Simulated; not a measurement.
# Hg2S8Bi4, a composed functional: a self-consistent calculation at fixed positions

Program: an electronic-structure code (development build), plane waves with its own PAW datasets. The cell is a crystal's, with a point defect. It was generated, and needn't be a real material.

## Input

Lengths are in Å, energies in eV and positions fractional. Keys for the starting density, mixing and convergence are left out.

```yaml
crystal:
  lattice:
    - [0.023989, 4.035585, -0.03536]
    - [7.416851, -1.975929, 0.00758]
    - [-0.451675, 2.122392, -12.708809]
  atoms:
    - { symbol: Hg, position: [0.07075, 0.996836, 0.987254] }
    - { symbol: Hg, position: [0.948662, 0.475185, 0.512075] }
    - { symbol: S, position: [0.228613, 0.073713, 0.63099] }
    - { symbol: Bi, position: [0.830745, 0.925619, 0.364312] }
    - { symbol: Bi, position: [0.315835, 0.568837, 0.867374] }
    - { symbol: Bi, position: [0.71271, 0.462179, 0.137233] }
    - { symbol: Bi, position: [0.615939, 0.365786, 0.944503] }
    - { symbol: S, position: [0.233579, 0.66244, 0.065928] }
    - { symbol: S, position: [0.027692, 0.838698, 0.844003] }
    - { symbol: S, position: [0.960175, 0.178427, 0.180335] }
    - { symbol: S, position: [0.592089, 0.849072, 0.590837] }
    - { symbol: S, position: [0.355483, 0.128633, 0.447255] }
    - { symbol: S, position: [0.786618, 0.324547, 0.676804] }
    - { symbol: S, position: [0.160059, 0.606335, 0.338832] }
kpoints:
  mp_grid: { grid: [5, 3, 2], shift: [0.5, 0.0, 0.0] }
magnetization:
  spin_polarized: false
scf:
  occupations: { method: fermi_dirac, width: 0.0256 }
  lower_state_search: "off"
hamiltonian:
  pseudopotentials: { kind: paw }
  xc: { exchange: r2scan, correlation: pbe }
basis:
  ecutwfc: 500
```

## Result

- Free energy: -84530.6362 eV per cell, -6037.9026 eV per atom (its zero depends on the PAW datasets)
- Energy extrapolated to zero smearing: -84530.6290 eV per cell
- Valence electrons: 148
- k-points at the start of the run: 16
- Spin: not polarised

Electrons near each atom are the smooth valence density's integral over a sphere (radii in Å: Hg 1.40, S 1.32, Bi 1.40). The spheres may overlap, only waves up to 11 Å⁻¹ are summed, and the values aren't ionic charges.

| Atom | Electrons |
|---|---|
| Hg 1 | 18.69 |
| Hg 2 | 18.54 |
| S 3 | 4.87 |
| Bi 4 | 12.52 |
| Bi 5 | 12.92 |
| Bi 6 | 12.93 |
| Bi 7 | 13.22 |
| S 8 | 5.49 |
| S 9 | 5.53 |
| S 10 | 5.17 |
| S 11 | 5.02 |
| S 12 | 5.23 |
| S 13 | 5.15 |
| S 14 | 5.20 |

Long-wave Fourier components of the smooth valence density, as its integral over the cell times exp(-iG·r), in electrons:

| h k l | d, Å | Re | Im |
|---|---|---|---|
| 0 0 1 | 12.690 | 14.2 | -0.19 |
| 0 1 0 | 7.424 | -14.6 | -3.09 |
| 0 1 -1 | 6.509 | -1.85 | 2.23 |
| 0 0 2 | 6.345 | 38.5 | 12.1 |
| 0 1 1 | 6.311 | -0.90 | -5.84 |
| 0 1 -2 | 4.910 | 11.4 | -12.7 |
| 0 1 2 | 4.742 | -15.3 | 1.84 |
| 0 0 3 | 4.230 | -0.63 | 11.1 |
| 1 0 1 | 3.865 | 4.66 | -17.0 |
| 1 0 0 | 3.856 | 23.9 | 6.82 |
| 1 -1 1 | 3.852 | 23.0 | -17.3 |
| 1 -1 0 | 3.822 | 0.57 | -14.1 |
| 0 1 -3 | 3.732 | 35.2 | 7.45 |
| 0 2 0 | 3.712 | 41.5 | 13.1 |

This state isn't known to be the ground state.
